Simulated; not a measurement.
# Ag4O2, PBE with spin-orbit coupling: a self-consistent calculation at fixed positions

Program: an electronic-structure code (development build), plane waves with its own PAW datasets. The cell matches entry 1010486 of the Crystallography Open Database, at 0.983 times its volume per atom.

## Input

Lengths are in Å, energies in eV and positions fractional. Keys for the starting density, mixing and convergence are left out.

```yaml
crystal:
  lattice:
    - [4.69029447, 0.0, 0.0]
    - [0.0, 4.69029447, 0.0]
    - [0.0, 0.0, 4.69029447]
  atoms:
    - { symbol: Ag, position: [0.25, 0.25, 0.25] }
    - { symbol: Ag, position: [0.25, 0.75, 0.75] }
    - { symbol: Ag, position: [0.75, 0.75, 0.25] }
    - { symbol: Ag, position: [0.75, 0.25, 0.75] }
    - { symbol: O, position: [0.0, 0.0, 0.0] }
    - { symbol: O, position: [0.5, 0.5, 0.5] }
kpoints:
  mp_grid: { grid: [4, 4, 4], shift: [0.0, 0.0, 0.0] }
magnetization:
  noncollinear: true
  spin_orbit: true
scf:
  occupations: { method: fermi_dirac }
hamiltonian:
  pseudopotentials: { kind: paw_fr }
  xc: pbe
basis:
  ecutwfc: 420
```

## Result

- Free energy: -31501.9337 eV per cell, -5250.3223 eV per atom (its zero depends on the PAW datasets)
- Energy extrapolated to zero smearing: -31501.9282 eV per cell
- Valence electrons: 88
- k-points at the start of the run: 10
- Spin: spinor wavefunctions, with every site's spin moment under 0.01 μB

Electrons near each atom are the smooth valence density's integral over a sphere (radii in Å: Ag 1.40, O 0.95). The spheres may overlap, only waves up to 11 Å⁻¹ are summed, and the values aren't ionic charges.

| Atom | Electrons |
|---|---|
| Ag 1 | 18.18 |
| Ag 2 | 18.18 |
| Ag 3 | 18.18 |
| Ag 4 | 18.18 |
| O 5 | 5.70 |
| O 6 | 5.70 |

Long-wave Fourier components of the smooth valence density, as its integral over the cell times exp(-iG·r), in electrons:

| h k l | d, Å | Re | Im |
|---|---|---|---|
| 0 1 1 | 3.317 | 9.28 | 0.00 |
| 0 1 -1 | 3.317 | 9.28 | 0.00 |
| 1 0 1 | 3.317 | 9.28 | 0.00 |
| 1 0 -1 | 3.317 | 9.28 | 0.00 |
| 1 1 0 | 3.317 | 9.28 | 0.00 |
| 1 -1 0 | 3.317 | 9.28 | 0.00 |
| 1 1 1 | 2.708 | 0.00 | 46.6 |
| 1 1 -1 | 2.708 | 0.00 | -46.6 |
| 1 -1 1 | 2.708 | 0.00 | -46.6 |
| 1 -1 -1 | 2.708 | 0.00 | 46.6 |
| 0 0 2 | 2.345 | -33.5 | 0.00 |
| 0 2 0 | 2.345 | -33.5 | 0.00 |
| 2 0 0 | 2.345 | -33.5 | 0.00 |
| 1 1 2 | 1.915 | 5.67 | 0.00 |

This state isn't known to be the ground state.
